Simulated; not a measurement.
# Er10Ge6, a composed functional +U: a self-consistent calculation at fixed positions

Program: an electronic-structure code (development build), plane waves with its own PAW datasets. The cell matches entry 1527420 of the Crystallography Open Database, at 1.038 times its volume per atom.

## Input

Lengths are in Å, energies in eV and positions fractional. Keys for the starting density, mixing and convergence are left out.

```yaml
crystal:
  lattice:
    - [8.45391438, 0.0, 0.0]
    - [-4.22695719, 7.32130247, 0.0]
    - [0.0, 0.0, 6.33790468]
  atoms:
    - { symbol: Er, position: [0.3333, 0.6667, 0.0] }
    - { symbol: Er, position: [0.6666, 0.3333, 0.5] }
    - { symbol: Er, position: [0.6667, 0.3333, 0.0] }
    - { symbol: Er, position: [0.3334, 0.6667, 0.5] }
    - { symbol: Ge, position: [0.61, 0.0, 0.25] }
    - { symbol: Ge, position: [0.61, 0.61, 0.75] }
    - { symbol: Ge, position: [0.0, 0.61, 0.25] }
    - { symbol: Ge, position: [0.39, 0.0, 0.75] }
    - { symbol: Ge, position: [0.39, 0.39, 0.25] }
    - { symbol: Ge, position: [0.0, 0.39, 0.75] }
    - { symbol: Er, position: [0.24, 0.0, 0.25] }
    - { symbol: Er, position: [0.24, 0.24, 0.75] }
    - { symbol: Er, position: [0.0, 0.24, 0.25] }
    - { symbol: Er, position: [0.76, 0.0, 0.75] }
    - { symbol: Er, position: [0.76, 0.76, 0.25] }
    - { symbol: Er, position: [0.0, 0.76, 0.75] }
kpoints:
  mp_grid: { grid: [3, 3, 3], shift: [0.0, 0.0, 0.5] }
magnetization:
  spin_polarized: false
scf:
  occupations: { method: methfessel_paxton, width: 0.0456 }
hamiltonian:
  pseudopotentials: { kind: paw }
  xc: { exchange: pbe, correlation: lyp }
  hubbard:
    projectors: all-electron-ortho-atomic
    sites: [{ species: Er, l: f, u_eff: 5.71 }]
basis:
  ecutwfc: 420
```

## Result

- Free energy: -146526.2356 eV per cell, -9157.8897 eV per atom (its zero depends on the PAW datasets)
- Energy extrapolated to zero smearing: -146526.2341 eV per cell
- Valence electrons: 304
- k-points at the start of the run: 10
- Spin: not polarised

Electrons near each atom are the smooth valence density's integral over a sphere (radii in Å: Er 1.40, Ge 1.40). The spheres may overlap, only waves up to 11 Å⁻¹ are summed, and the values aren't ionic charges.

| Atom | Electrons |
|---|---|
| Er 1 | 20.19 |
| Er 2 | 20.19 |
| Er 3 | 20.19 |
| Er 4 | 20.19 |
| Ge 5 | 13.04 |
| Ge 6 | 13.04 |
| Ge 7 | 13.04 |
| Ge 8 | 13.04 |
| Ge 9 | 13.04 |
| Ge 10 | 13.04 |
| Er 11 | 20.10 |
| Er 12 | 20.10 |
| Er 13 | 20.10 |
| Er 14 | 20.10 |
| Er 15 | 20.10 |
| Er 16 | 20.10 |

Eigenvalues of the Hubbard occupation matrices (for one spin):

- Er 1 4f: 0.00 0.98 0.98 0.99 0.99 0.99 1.00
- Er 2 4f: 0.00 0.98 0.98 0.99 0.99 0.99 1.00
- Er 3 4f: 0.00 0.98 0.98 0.99 0.99 0.99 1.00
- Er 4 4f: 0.00 0.98 0.98 0.99 0.99 0.99 1.00
- Er 11 4f: 0.00 0.98 0.99 0.99 0.99 1.00 1.00
- Er 12 4f: 0.00 0.98 0.99 0.99 0.99 0.99 1.00
- Er 13 4f: 0.00 0.98 0.99 0.99 0.99 0.99 1.00
- Er 14 4f: 0.00 0.98 0.99 0.99 0.99 1.00 1.00
- Er 15 4f: 0.00 0.98 0.99 0.99 0.99 0.99 1.00
- Er 16 4f: 0.00 0.98 0.99 0.99 0.99 0.99 1.00

Long-wave Fourier components of the smooth valence density, as its integral over the cell times exp(-iG·r), in electrons:

| h k l | d, Å | Re | Im |
|---|---|---|---|
| 1 0 0 | 7.321 | -9.18 | 0.00 |
| 1 -1 0 | 7.321 | -9.18 | 0.00 |
| 0 1 0 | 7.321 | -9.16 | 0.00 |
| 1 0 -1 | 4.792 | 0.03 | 0.00 |
| 1 -1 1 | 4.792 | -0.03 | 0.00 |
| 2 -1 0 | 4.227 | 8.32 | 0.00 |
| 1 1 0 | 4.227 | 8.33 | 0.00 |
| 1 -2 0 | 4.227 | 8.33 | 0.00 |
| 2 0 0 | 3.661 | -35.4 | 0.00 |
| 2 -2 0 | 3.661 | -35.4 | 0.00 |
| 0 2 0 | 3.661 | -35.5 | 0.00 |
| 2 -1 1 | 3.517 | 11.9 | 0.00 |
| 2 -1 -1 | 3.517 | -11.9 | 0.00 |
| 1 1 1 | 3.517 | -11.9 | 0.00 |

This state isn't known to be the ground state.
